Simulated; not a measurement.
# Ir4P4S4, PBEsol: a self-consistent calculation at fixed positions

Program: an electronic-structure code (development build), plane waves with its own PAW datasets. The cell is a known structure type with other elements put in, at an estimated volume. It was generated, and needn't be a real material.

## Input

Lengths are in Å, energies in eV and positions fractional. Keys for the starting density, mixing and convergence are left out.

```yaml
crystal:
  lattice:
    - [5.702506, 0.0, 0.0]
    - [0.0, 5.702506, 0.0]
    - [0.0, 0.0, 5.702506]
  atoms:
    - { symbol: Ir, position: [0.0, 0.0, 0.0] }
    - { symbol: Ir, position: [0.5, 0.0, 0.5] }
    - { symbol: Ir, position: [0.5, 0.5, 0.0] }
    - { symbol: Ir, position: [0.0, 0.5, 0.5] }
    - { symbol: P, position: [0.6118, 0.6118, 0.6118] }
    - { symbol: P, position: [0.8882, 0.3882, 0.1118] }
    - { symbol: P, position: [0.1118, 0.8882, 0.3882] }
    - { symbol: P, position: [0.3882, 0.1118, 0.8882] }
    - { symbol: S, position: [0.3882, 0.3882, 0.3882] }
    - { symbol: S, position: [0.1118, 0.6118, 0.8882] }
    - { symbol: S, position: [0.8882, 0.1118, 0.6118] }
    - { symbol: S, position: [0.6118, 0.8882, 0.1118] }
kpoints:
  mp_grid: { grid: [3, 3, 3], shift: [0.5, 0.5, 0.5] }
magnetization:
  spin_polarized: false
scf:
  occupations: { method: fermi_dirac }
  lower_state_search: "off"
hamiltonian:
  pseudopotentials: { kind: paw }
  xc: pbesol
basis:
  ecutwfc: 420
```

## Result

- Free energy: -53705.7112 eV per cell, -4475.4759 eV per atom (its zero depends on the PAW datasets)
- Energy extrapolated to zero smearing: -53705.7112 eV per cell
- Valence electrons: 112
- k-points at the start of the run: 4
- Spin: not polarised

Electrons near each atom are the smooth valence density's integral over a sphere (radii in Å: Ir 1.40, P 1.39, S 1.32). The spheres may overlap, only waves up to 11 Å⁻¹ are summed, and the values aren't ionic charges.

| Atom | Electrons |
|---|---|
| Ir 1 | 16.32 |
| Ir 2 | 16.32 |
| Ir 3 | 16.32 |
| Ir 4 | 16.32 |
| P 5 | 4.92 |
| P 6 | 4.92 |
| P 7 | 4.92 |
| P 8 | 4.92 |
| S 9 | 5.63 |
| S 10 | 5.63 |
| S 11 | 5.63 |
| S 12 | 5.63 |

Long-wave Fourier components of the smooth valence density, as the integral over the cell of the density times exp(-iG·r), in electrons:

| h k l | d, Å | Re | Im |
|---|---|---|---|
| 0 1 1 | 4.032 | 0.00 | 1.73 |
| 0 1 -1 | 4.032 | 0.00 | 1.73 |
| 1 0 1 | 4.032 | 0.00 | 1.73 |
| 1 0 -1 | 4.032 | 0.00 | -1.73 |
| 1 1 0 | 4.032 | 0.00 | 1.73 |
| 1 -1 0 | 4.032 | 0.00 | 1.73 |
| 1 1 1 | 3.292 | 34.4 | 0.96 |
| 1 1 -1 | 3.292 | 34.4 | -0.96 |
| 1 -1 1 | 3.292 | 34.4 | -0.96 |
| 1 -1 -1 | 3.292 | 34.4 | 0.96 |
| 0 0 2 | 2.851 | 40.3 | 0.00 |
| 0 2 0 | 2.851 | 40.3 | 0.00 |
| 2 0 0 | 2.851 | 40.3 | 0.00 |
| 0 1 2 | 2.550 | 0.00 | -2.30 |

This state isn't known to be the ground state.
